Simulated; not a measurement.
# Au4S8Na4, r2SCAN: a self-consistent calculation at fixed positions

Program: an electronic-structure code (development build), plane waves with its own PAW datasets. The cell is a known structure type with other elements put in, at an estimated volume. It was generated, and needn't be a real material.

## Input

Lengths are in Å, energies in eV and positions fractional. Keys for the starting density, mixing and convergence are left out.

```yaml
crystal:
  lattice:
    - [6.723124, 0.0, 0.0]
    - [0.0, 8.053132, 0.0]
    - [-1.698678, 0.0, 6.239254]
  atoms:
    - { symbol: Au, position: [0.2176, 0.6311, 0.0087] }
    - { symbol: Au, position: [0.7824, 0.1311, 0.4913] }
    - { symbol: Au, position: [0.7824, 0.3689, 0.9913] }
    - { symbol: Au, position: [0.2176, 0.8689, 0.5087] }
    - { symbol: S, position: [0.4157, 0.8314, 0.2506] }
    - { symbol: S, position: [0.5843, 0.3314, 0.2494] }
    - { symbol: S, position: [0.5843, 0.1686, 0.7494] }
    - { symbol: S, position: [0.4157, 0.6686, 0.7506] }
    - { symbol: Na, position: [0.275, 0.366, 0.488] }
    - { symbol: Na, position: [0.725, 0.866, 0.012] }
    - { symbol: Na, position: [0.725, 0.634, 0.512] }
    - { symbol: Na, position: [0.275, 0.134, 0.988] }
    - { symbol: S, position: [0.9795, 0.5764, 0.2122] }
    - { symbol: S, position: [0.0205, 0.0764, 0.2878] }
    - { symbol: S, position: [0.0205, 0.4236, 0.7878] }
    - { symbol: S, position: [0.9795, 0.9236, 0.7122] }
kpoints:
  mp_grid: { grid: [3, 3, 3], shift: [0.0, 0.5, 0.0] }
magnetization:
  spin_polarized: false
scf:
  occupations: { method: fermi_dirac, width: 0.0819 }
  lower_state_search: "off"
hamiltonian:
  pseudopotentials: { kind: paw }
  xc: r2scan
basis:
  ecutwfc: 500
```

## Result

- Free energy: -65864.9761 eV per cell, -4116.5610 eV per atom (its zero depends on the PAW datasets)
- Energy extrapolated to zero smearing: -65864.9761 eV per cell
- Valence electrons: 160
- k-points at the start of the run: 10
- Spin: not polarised

Electrons near each atom are the smooth valence density's integral over a sphere (radii in Å: Au 1.40, S 1.32, Na 1.40). The spheres may overlap, only waves up to 11 Å⁻¹ are summed, and the values aren't ionic charges.

| Atom | Electrons |
|---|---|
| Au 1 | 18.00 |
| Au 2 | 18.00 |
| Au 3 | 18.00 |
| Au 4 | 18.00 |
| S 5 | 5.36 |
| S 6 | 5.36 |
| S 7 | 5.36 |
| S 8 | 5.36 |
| Na 9 | 8.26 |
| Na 10 | 8.26 |
| Na 11 | 8.26 |
| Na 12 | 8.26 |
| S 13 | 5.39 |
| S 14 | 5.39 |
| S 15 | 5.39 |
| S 16 | 5.39 |

Long-wave Fourier components of the smooth valence density, as its integral over the cell times exp(-iG·r), in electrons:

| h k l | d, Å | Re | Im |
|---|---|---|---|
| 1 0 0 | 6.487 | 11.1 | 0.00 |
| 1 1 0 | 5.052 | 29.1 | 0.00 |
| 1 -1 0 | 5.052 | -29.1 | 0.00 |
| 0 1 1 | 4.932 | -25.3 | 0.00 |
| 0 1 -1 | 4.932 | -25.3 | 0.00 |
| 1 1 -1 | 4.390 | -12.4 | 0.00 |
| 1 -1 -1 | 4.390 | -12.4 | 0.00 |
| 0 2 0 | 4.027 | -6.87 | 0.00 |
| 1 1 1 | 3.584 | -14.4 | 0.00 |
| 1 -1 1 | 3.584 | -14.4 | 0.00 |
| 1 2 0 | 3.421 | 12.6 | 0.00 |
| 1 -2 0 | 3.421 | 12.6 | 0.00 |
| 0 2 1 | 3.383 | 0.05 | 0.00 |
| 0 2 -1 | 3.383 | -0.05 | 0.00 |

This state isn't known to be the ground state.
